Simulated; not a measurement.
# Pr2O4, PBE +U: a self-consistent calculation at fixed positions

Program: an electronic-structure code (development build), plane waves with its own PAW datasets. The cell is a known structure type with other elements put in, at an estimated volume. It was generated, and needn't be a real material.

## Input

Lengths are in Å, energies in eV and positions fractional. Keys for the starting density, mixing and convergence are left out.

```yaml
crystal:
  lattice:
    - [2.67629425, 2.67629425, 0.0]
    - [-2.67629425, 2.67629425, 0.0]
    - [0.0, 0.0, 5.35258849]
  atoms:
    - { symbol: Pr, position: [0.0, 0.0, 0.0], spin: 1.0 }
    - { symbol: Pr, position: [0.5, 0.5, 0.5], spin: 1.0 }
    - { symbol: O, position: [0.5, 0.0, 0.25] }
    - { symbol: O, position: [0.0, 0.5, 0.75] }
    - { symbol: O, position: [0.5, 0.0, 0.75] }
    - { symbol: O, position: [0.0, 0.5, 0.25] }
kpoints:
  mp_grid: { grid: [5, 5, 4], shift: [0.5, 0.5, 0.5] }
magnetization:
  spin_polarized: true
scf:
  occupations: { method: fermi_dirac, width: 0.0228 }
hamiltonian:
  pseudopotentials: { kind: paw }
  xc: pbe
  hubbard:
    projectors: all-electron-ortho-atomic
    sites: [{ species: Pr, l: f, u_eff: 3.72 }]
basis:
  ecutwfc: 420
```

## Result

- Free energy: -16144.8033 eV per cell, -2690.8005 eV per atom (its zero depends on the PAW datasets)
- Energy extrapolated to zero smearing: -16144.8033 eV per cell
- Valence electrons: 50
- k-points at the start of the run: 50 (the crystal's symmetry wasn't imposed)
- Spin: collinear
- Total spin moment of the cell: about 2.0 μB

Electrons near each atom are the smooth valence density's integral over a sphere (radii in Å: Pr 1.40, O 0.95). The spheres may overlap, only waves up to 11 Å⁻¹ are summed, and the values aren't ionic charges. The spin moments are the program's own, from other spheres that don't overlap.

| Atom | Electrons | Spin moment, μB |
|---|---|---|
| Pr 1 | 10.54 | 1.05 |
| Pr 2 | 10.54 | 1.05 |
| O 3 | 5.72 | -0.05 |
| O 4 | 5.72 | -0.05 |
| O 5 | 5.72 | -0.05 |
| O 6 | 5.72 | -0.05 |

Long-wave Fourier components of the smooth valence density, as its integral over the cell times exp(-iG·r), in electrons:

| h k l | d, Å | Re | Im |
|---|---|---|---|
| 0 1 1 | 3.090 | 11.5 | 0.00 |
| 0 1 -1 | 3.090 | 11.5 | 0.00 |
| 1 0 1 | 3.090 | 11.5 | 0.00 |
| 1 0 -1 | 3.090 | 11.5 | 0.00 |
| 1 1 0 | 2.676 | -7.63 | 0.00 |
| 1 -1 0 | 2.676 | -7.63 | 0.00 |
| 0 0 2 | 2.676 | -7.61 | 0.00 |
| 0 2 0 | 1.892 | 15.0 | 0.00 |
| 2 0 0 | 1.892 | 15.0 | 0.00 |
| 1 1 2 | 1.892 | 14.9 | 0.00 |
| 1 1 -2 | 1.892 | 14.9 | 0.00 |
| 1 -1 2 | 1.892 | 14.9 | 0.00 |
| 1 -1 -2 | 1.892 | 14.9 | 0.00 |
| 1 2 0 | 1.693 | -0.04 | 0.00 |

This state isn't known to be the ground state. An open f shell has many self-consistent states, and a run often ends in a higher one.
